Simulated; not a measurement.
# AlLu, HSE06: a self-consistent calculation at fixed positions

Program: an electronic-structure code (development build), plane waves with its own PAW datasets. The cell is a known structure type with other elements put in, at an estimated volume. It was generated, and needn't be a real material.

## Input

Lengths are in Å, energies in eV and positions fractional. Keys for the starting density, mixing and convergence are left out.

```yaml
crystal:
  lattice:
    - [3.601563, 0.0, 0.0]
    - [0.0, 3.601563, 0.0]
    - [0.0, 0.0, 3.601563]
  atoms:
    - { symbol: Al, position: [0.0, 0.0, 0.0] }
    - { symbol: Lu, position: [0.5, 0.5, 0.5] }
kpoints:
  mp_grid: { grid: [3, 3, 3], shift: [0, 0, 0] }
magnetization:
  spin_polarized: false
scf:
  occupations: { method: fermi_dirac }
hamiltonian:
  pseudopotentials: { kind: paw }
  xc: hse06
basis:
  ecutwfc: 420
```

## Result

The hybrid ran on the mesh above. Its free energy and density were then corrected to a 5×5×5 mesh, by adding the change that a PBE run showed between the two meshes.

- Free energy: -15270.8211 eV per cell, -7635.4105 eV per atom (its zero depends on the PAW datasets)
- Valence electrons: 28
- k-points at the start of the run: 4
- Spin: not polarised

Electrons near each atom are the smooth valence density's integral over a sphere (radii in Å: Al 1.40, Lu 1.40). The spheres may overlap, only waves up to 11 Å⁻¹ are summed, and the values aren't ionic charges.

| Atom | Electrons |
|---|---|
| Al 1 | 2.01 |
| Lu 2 | 22.79 |

Long-wave Fourier components of the smooth valence density, as the integral over the cell of the density times exp(-iG·r), in electrons:

| h k l | d, Å | Re | Im |
|---|---|---|---|
| 0 0 1 | 3.602 | -17.9 | 0.00 |
| 0 1 0 | 3.602 | -17.9 | 0.00 |
| 1 0 0 | 3.602 | -17.9 | 0.00 |
| 0 1 1 | 2.547 | 15.5 | 0.00 |
| 0 1 -1 | 2.547 | 15.5 | 0.00 |
| 1 0 1 | 2.547 | 15.5 | 0.00 |
| 1 0 -1 | 2.547 | 15.5 | 0.00 |
| 1 1 0 | 2.547 | 15.5 | 0.00 |
| 1 -1 0 | 2.547 | 15.5 | 0.00 |
| 1 1 1 | 2.079 | -13.3 | 0.00 |
| 1 1 -1 | 2.079 | -13.3 | 0.00 |
| 1 -1 1 | 2.079 | -13.3 | 0.00 |
| 1 -1 -1 | 2.079 | -13.3 | 0.00 |
| 0 0 2 | 1.801 | 11.1 | 0.00 |

This state isn't known to be the ground state.
